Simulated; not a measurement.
# SnBaO3, PBE: a self-consistent calculation at fixed positions

Program: an electronic-structure code (development build), plane waves with its own PAW datasets. The cell is strained, with displaced atoms. It was generated, and needn't be a real material.

## Input

Lengths are in Å, energies in eV and positions fractional. Keys for the starting density, mixing and convergence are left out.

```yaml
crystal:
  lattice:
    - [4.15023, -0.001005, -0.003146]
    - [-0.001005, 4.147226, 0.004967]
    - [-0.003146, 0.004967, 4.145437]
  atoms:
    - { symbol: Sn, position: [0.005482, 0.994929, 0.96677] }
    - { symbol: Ba, position: [0.504562, 0.538169, 0.516938] }
    - { symbol: O, position: [0.464055, 0.003828, 0.991824] }
    - { symbol: O, position: [0.972439, 0.489363, 0.981597] }
    - { symbol: O, position: [0.006961, 0.016027, 0.478137] }
kpoints:
  mp_grid: { grid: [4, 4, 4], shift: [0.0, 0.0, 0.0] }
magnetization:
  spin_polarized: false
scf:
  occupations: { method: fermi_dirac }
  lower_state_search: "off"
hamiltonian:
  pseudopotentials: { kind: paw }
  xc: pbe
basis:
  ecutwfc: 420
```

## Result

- Free energy: -13679.0106 eV per cell, -2735.8021 eV per atom (its zero depends on the PAW datasets)
- Energy extrapolated to zero smearing: -13679.0097 eV per cell
- Valence electrons: 42
- k-points at the start of the run: 36
- Spin: not polarised

Electrons near each atom are the smooth valence density's integral over a sphere (radii in Å: Sn 1.40, Ba 1.40, O 0.95). The spheres may overlap, only waves up to 11 Å⁻¹ are summed, and the values aren't ionic charges.

| Atom | Electrons |
|---|---|
| Sn 1 | 12.79 |
| Ba 2 | 7.40 |
| O 3 | 5.75 |
| O 4 | 5.71 |
| O 5 | 5.71 |

Long-wave Fourier components of the smooth valence density, as the integral over the cell of the density times exp(-iG·r), in electrons:

| h k l | d, Å | Re | Im |
|---|---|---|---|
| 1 0 0 | 4.150 | 9.83 | -0.70 |
| 0 1 0 | 4.147 | 9.92 | 0.61 |
| 0 0 1 | 4.145 | 9.61 | 2.81 |
| 0 1 1 | 2.935 | 6.34 | -0.08 |
| 1 0 -1 | 2.935 | 6.57 | -1.38 |
| 1 -1 0 | 2.934 | 6.74 | -1.18 |
| 1 1 0 | 2.933 | 6.73 | -3.51 |
| 1 0 1 | 2.931 | 6.52 | 0.56 |
| 0 1 -1 | 2.928 | 6.64 | -0.89 |
| 1 -1 -1 | 2.398 | -6.86 | -2.84 |
| 1 1 1 | 2.395 | -6.43 | -0.15 |
| 1 1 -1 | 2.393 | -6.68 | -1.05 |
| 1 -1 1 | 2.392 | -6.49 | -1.96 |
| 2 0 0 | 2.075 | 15.8 | 1.79 |

This state isn't known to be the ground state.
